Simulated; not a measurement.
# Co2Se2, r2SCAN: a self-consistent calculation at fixed positions

Program: an electronic-structure code (development build), plane waves with its own PAW datasets. The cell is a known structure type with other elements put in, at an estimated volume. It was generated, and needn't be a real material.

## Input

Lengths are in Å, energies in eV and positions fractional. Keys for the starting density, mixing and convergence are left out.

```yaml
crystal:
  lattice:
    - [2.93493496, 2.93493496, 0.0]
    - [-2.93493496, 2.93493496, 0.0]
    - [0.0, 0.0, 5.86986993]
  atoms:
    - { symbol: Co, position: [0.0, 0.0, 0.0], spin: 3.0 }
    - { symbol: Co, position: [0.5, 0.5, 0.5], spin: -3.0 }
    - { symbol: Se, position: [0.5, 0.0, 0.25] }
    - { symbol: Se, position: [0.0, 0.5, 0.75] }
kpoints:
  mp_grid: { grid: [4, 4, 3], shift: [0.5, 0.5, 0.5] }
magnetization:
  spin_polarized: true
scf:
  occupations: { method: fermi_dirac, width: 0.0785 }
hamiltonian:
  pseudopotentials: { kind: paw }
  xc: r2scan
basis:
  ecutwfc: 500
```

## Result

- Free energy: -21220.0749 eV per cell, -5305.0187 eV per atom (its zero depends on the PAW datasets)
- Energy extrapolated to zero smearing: -21220.0748 eV per cell
- Valence electrons: 66
- k-points at the start of the run: 6
- Spin: collinear
- Total spin moment of the cell: about 0.0 μB

Electrons near each atom are the smooth valence density's integral over a sphere (radii in Å: Co 1.39, Se 1.40). The spheres may overlap, only waves up to 11 Å⁻¹ are summed, and the values aren't ionic charges. The spin moments are the program's own, from other spheres that don't overlap.

| Atom | Electrons | Spin moment, μB |
|---|---|---|
| Co 1 | 16.09 | 2.47 |
| Co 2 | 16.09 | -2.47 |
| Se 3 | 15.16 | 0.00 |
| Se 4 | 15.16 | 0.00 |

Long-wave Fourier components of the smooth valence density, as the integral over the cell of the density times exp(-iG·r), in electrons:

| h k l | d, Å | Re | Im |
|---|---|---|---|
| 0 1 1 | 3.389 | 26.3 | -23.5 |
| 0 1 -1 | 3.389 | 26.3 | 23.5 |
| 1 0 1 | 3.389 | 26.3 | 23.5 |
| 1 0 -1 | 3.389 | 26.3 | -23.5 |
| 0 0 2 | 2.935 | 3.22 | 0.00 |
| 1 1 0 | 2.935 | 3.23 | 0.00 |
| 1 -1 0 | 2.935 | 3.23 | 0.00 |
| 1 1 2 | 2.075 | 35.8 | 0.00 |
| 1 1 -2 | 2.075 | 35.8 | 0.00 |
| 1 -1 2 | 2.075 | 35.8 | 0.00 |
| 1 -1 -2 | 2.075 | 35.8 | 0.00 |
| 0 2 0 | 2.075 | 35.8 | 0.00 |
| 2 0 0 | 2.075 | 35.8 | 0.00 |
| 0 1 3 | 1.770 | 17.2 | 13.5 |

This state isn't known to be the ground state.
